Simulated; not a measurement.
# Pt4W2, PBE with spin-orbit coupling: a self-consistent calculation at fixed positions

Program: an electronic-structure code (development build), plane waves with its own PAW datasets. The cell is a known structure type with other elements put in, at an estimated volume. It was generated, and needn't be a real material.

## Input

Lengths are in Å, energies in eV and positions fractional. Keys for the starting density, mixing and convergence are left out.

```yaml
crystal:
  lattice:
    - [0.0, 3.56900821, 3.56900821]
    - [3.56900821, 0.0, 3.56900821]
    - [3.56900821, 3.56900821, 0.0]
  atoms:
    - { symbol: Pt, position: [0.625, 0.625, 0.625] }
    - { symbol: Pt, position: [0.125, 0.625, 0.625] }
    - { symbol: Pt, position: [0.625, 0.625, 0.125] }
    - { symbol: Pt, position: [0.625, 0.125, 0.625] }
    - { symbol: W, position: [0.0, 0.0, 0.0], spin: 1, spin_axis: [0.70711, 0.70711, 0.0] }
    - { symbol: W, position: [0.25, 0.25, 0.25], spin: 1, spin_axis: [0.70711, 0.70711, 0.0] }
kpoints:
  mp_grid: { grid: [5, 5, 5], shift: [0.0, 0.0, 0.0] }
magnetization:
  noncollinear: true
  spin_orbit: true
scf:
  occupations: { method: fermi_dirac, width: 0.1359 }
hamiltonian:
  pseudopotentials: { kind: paw_fr }
  xc: pbe
basis:
  ecutwfc: 420
```

## Result

- Free energy: -71047.4294 eV per cell, -11841.2382 eV per atom (its zero depends on the PAW datasets)
- Energy extrapolated to zero smearing: -71047.3073 eV per cell
- Valence electrons: 100
- k-points at the start of the run: 27
- Spin: spinor wavefunctions, with every site's spin moment under 0.01 μB

Electrons near each atom are the smooth valence density's integral over a sphere (radii in Å: Pt 1.40, W 1.40). The spheres may overlap, only waves up to 11 Å⁻¹ are summed, and the values aren't ionic charges.

| Atom | Electrons |
|---|---|
| Pt 1 | 17.58 |
| Pt 2 | 17.58 |
| Pt 3 | 17.58 |
| Pt 4 | 17.58 |
| W 5 | 12.16 |
| W 6 | 12.16 |

Long-wave Fourier components of the smooth valence density, as its integral over the cell times exp(-iG·r), in electrons:

| h k l | d, Å | Re | Im |
|---|---|---|---|
| 0 0 1 | 4.121 | -9.48 | 9.48 |
| 0 1 0 | 4.121 | -9.48 | 9.48 |
| 1 0 0 | 4.121 | -9.48 | 9.48 |
| 1 1 1 | 4.121 | -9.48 | -9.48 |
| 0 1 -1 | 2.524 | 11.5 | 0.00 |
| 1 0 -1 | 2.524 | 11.5 | 0.00 |
| 1 1 2 | 2.524 | 11.5 | 0.00 |
| 1 2 1 | 2.524 | 11.5 | 0.00 |
| 1 -1 0 | 2.524 | 11.5 | 0.00 |
| 2 1 1 | 2.524 | 11.5 | 0.00 |
| 1 1 -1 | 2.152 | 14.6 | -14.6 |
| 1 2 0 | 2.152 | 14.6 | 14.6 |
| 2 1 0 | 2.152 | 14.6 | 14.6 |
| 2 2 1 | 2.152 | 14.6 | -14.6 |

This state isn't known to be the ground state.
